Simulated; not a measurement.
# Os2Tl4, a composed functional: a self-consistent calculation at fixed positions

Program: an electronic-structure code (development build), plane waves with its own PAW datasets. The cell is a known structure type with other elements put in, at an estimated volume. It was generated, and needn't be a real material.

## Input

Lengths are in Å, energies in eV and positions fractional. Keys for the starting density, mixing and convergence are left out.

```yaml
crystal:
  lattice:
    - [6.534076, 0.0, 0.0]
    - [0.0, 4.006376, 0.0]
    - [0.0, 0.0, 5.713829]
  atoms:
    - { symbol: Os, position: [0.25, 0.25, 0.1535] }
    - { symbol: Os, position: [0.75, 0.75, 0.8465] }
    - { symbol: Tl, position: [0.058, 0.25, 0.632] }
    - { symbol: Tl, position: [0.442, 0.25, 0.632] }
    - { symbol: Tl, position: [0.558, 0.75, 0.368] }
    - { symbol: Tl, position: [0.942, 0.75, 0.368] }
kpoints:
  mp_grid: { grid: [3, 5, 3], shift: [0.5, 0.0, 0.5] }
magnetization:
  spin_polarized: false
scf:
  occupations: { method: gaussian, width: 0.0108 }
  lower_state_search: "off"
hamiltonian:
  pseudopotentials: { kind: paw }
  xc:
    exchange: { pbe: { weight: 1.0, kappa: 0.999, mu: 0.1811 } }
    correlation: { pbe: { weight: 1.0, beta: 0.0732 } }
basis:
  ecutwfc: 420
```

## Result

- Free energy: -68156.8156 eV per cell, -11359.4693 eV per atom (its zero depends on the PAW datasets)
- Energy extrapolated to zero smearing: -68156.8156 eV per cell
- Valence electrons: 84
- k-points at the start of the run: 12
- Spin: not polarised

Electrons near each atom are the smooth valence density's integral over a sphere (radii in Å: Os 1.40, Tl 1.40). The spheres may overlap, only waves up to 11 Å⁻¹ are summed, and the values aren't ionic charges.

| Atom | Electrons |
|---|---|
| Os 1 | 14.33 |
| Os 2 | 14.33 |
| Tl 3 | 11.56 |
| Tl 4 | 11.56 |
| Tl 5 | 11.56 |
| Tl 6 | 11.56 |

Long-wave Fourier components of the smooth valence density, as its integral over the cell times exp(-iG·r), in electrons:

| h k l | d, Å | Re | Im |
|---|---|---|---|
| 0 0 1 | 5.714 | -13.2 | 0.00 |
| 1 0 1 | 4.301 | -10.0 | 0.00 |
| 1 0 -1 | 4.301 | 10.0 | 0.00 |
| 1 1 0 | 3.416 | -31.5 | 0.00 |
| 1 -1 0 | 3.416 | 31.5 | 0.00 |
| 0 1 1 | 3.280 | 5.96 | 0.00 |
| 0 1 -1 | 3.280 | -5.96 | 0.00 |
| 2 0 0 | 3.267 | 2.74 | 0.00 |
| 1 1 1 | 2.932 | -3.39 | 0.00 |
| 1 1 -1 | 2.932 | -3.39 | 0.00 |
| 1 -1 1 | 2.932 | 3.39 | 0.00 |
| 1 -1 -1 | 2.932 | 3.39 | 0.00 |
| 0 0 2 | 2.857 | -8.48 | 0.00 |
| 2 0 1 | 2.836 | -22.6 | 0.00 |

This state isn't known to be the ground state.
